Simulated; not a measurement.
# TlCs2F6W, PBE: a self-consistent calculation at fixed positions

Program: an electronic-structure code (development build), plane waves with its own PAW datasets. The cell is a known structure type with other elements put in, at an estimated volume. It was generated, and needn't be a real material.

## Input

Lengths are in Å, energies in eV and positions fractional. Keys for the starting density, mixing and convergence are left out.

```yaml
crystal:
  lattice:
    - [0.0, 4.660234, 4.660234]
    - [4.660234, 0.0, 4.660234]
    - [4.660234, 4.660234, 0.0]
  atoms:
    - { symbol: Tl, position: [0.5, 0.5, 0.5] }
    - { symbol: Cs, position: [0.25, 0.25, 0.25] }
    - { symbol: Cs, position: [0.75, 0.75, 0.75] }
    - { symbol: F, position: [0.782, 0.218, 0.218] }
    - { symbol: F, position: [0.218, 0.782, 0.218] }
    - { symbol: F, position: [0.218, 0.782, 0.782] }
    - { symbol: F, position: [0.782, 0.218, 0.782] }
    - { symbol: F, position: [0.218, 0.218, 0.782] }
    - { symbol: F, position: [0.782, 0.782, 0.218] }
    - { symbol: W, position: [0.0, 0.0, 0.0] }
kpoints:
  mp_grid: { grid: [4, 4, 4], shift: [0.0, 0.0, 0.0] }
magnetization:
  spin_polarized: false
scf:
  occupations: { method: fermi_dirac, width: 0.0482 }
  lower_state_search: "off"
hamiltonian:
  pseudopotentials: { kind: paw }
  xc: pbe
basis:
  ecutwfc: 420
```

## Result

- Free energy: -38025.4383 eV per cell, -3802.5438 eV per atom (its zero depends on the PAW datasets)
- Energy extrapolated to zero smearing: -38025.3488 eV per cell
- Valence electrons: 87
- k-points at the start of the run: 8
- Spin: not polarised

Electrons near each atom are the smooth valence density's integral over a sphere (radii in Å: Tl 1.40, Cs 1.40, F 0.96, W 1.40). The spheres may overlap, only waves up to 11 Å⁻¹ are summed, and the values aren't ionic charges.

| Atom | Electrons |
|---|---|
| Tl 1 | 11.18 |
| Cs 2 | 6.69 |
| Cs 3 | 6.69 |
| F 4 | 6.71 |
| F 5 | 6.71 |
| F 6 | 6.71 |
| F 7 | 6.71 |
| F 8 | 6.71 |
| F 9 | 6.71 |
| W 10 | 12.76 |

Long-wave Fourier components of the smooth valence density, as its integral over the cell times exp(-iG·r), in electrons:

| h k l | d, Å | Re | Im |
|---|---|---|---|
| 0 0 1 | 5.381 | 8.56 | 0.00 |
| 0 1 0 | 5.381 | 8.56 | 0.00 |
| 1 0 0 | 5.381 | 8.56 | 0.00 |
| 1 1 1 | 5.381 | 8.56 | 0.00 |
| 0 1 1 | 4.660 | 22.9 | 0.00 |
| 1 0 1 | 4.660 | 22.9 | 0.00 |
| 1 1 0 | 4.660 | 22.9 | 0.00 |
| 0 1 -1 | 3.295 | 13.1 | 0.00 |
| 1 0 -1 | 3.295 | 13.1 | 0.00 |
| 1 1 2 | 3.295 | 13.1 | 0.00 |
| 1 2 1 | 3.295 | 13.1 | 0.00 |
| 1 -1 0 | 3.295 | 13.1 | 0.00 |
| 2 1 1 | 3.295 | 13.1 | 0.00 |
| 0 1 2 | 2.810 | -1.47 | 0.00 |

This state isn't known to be the ground state.
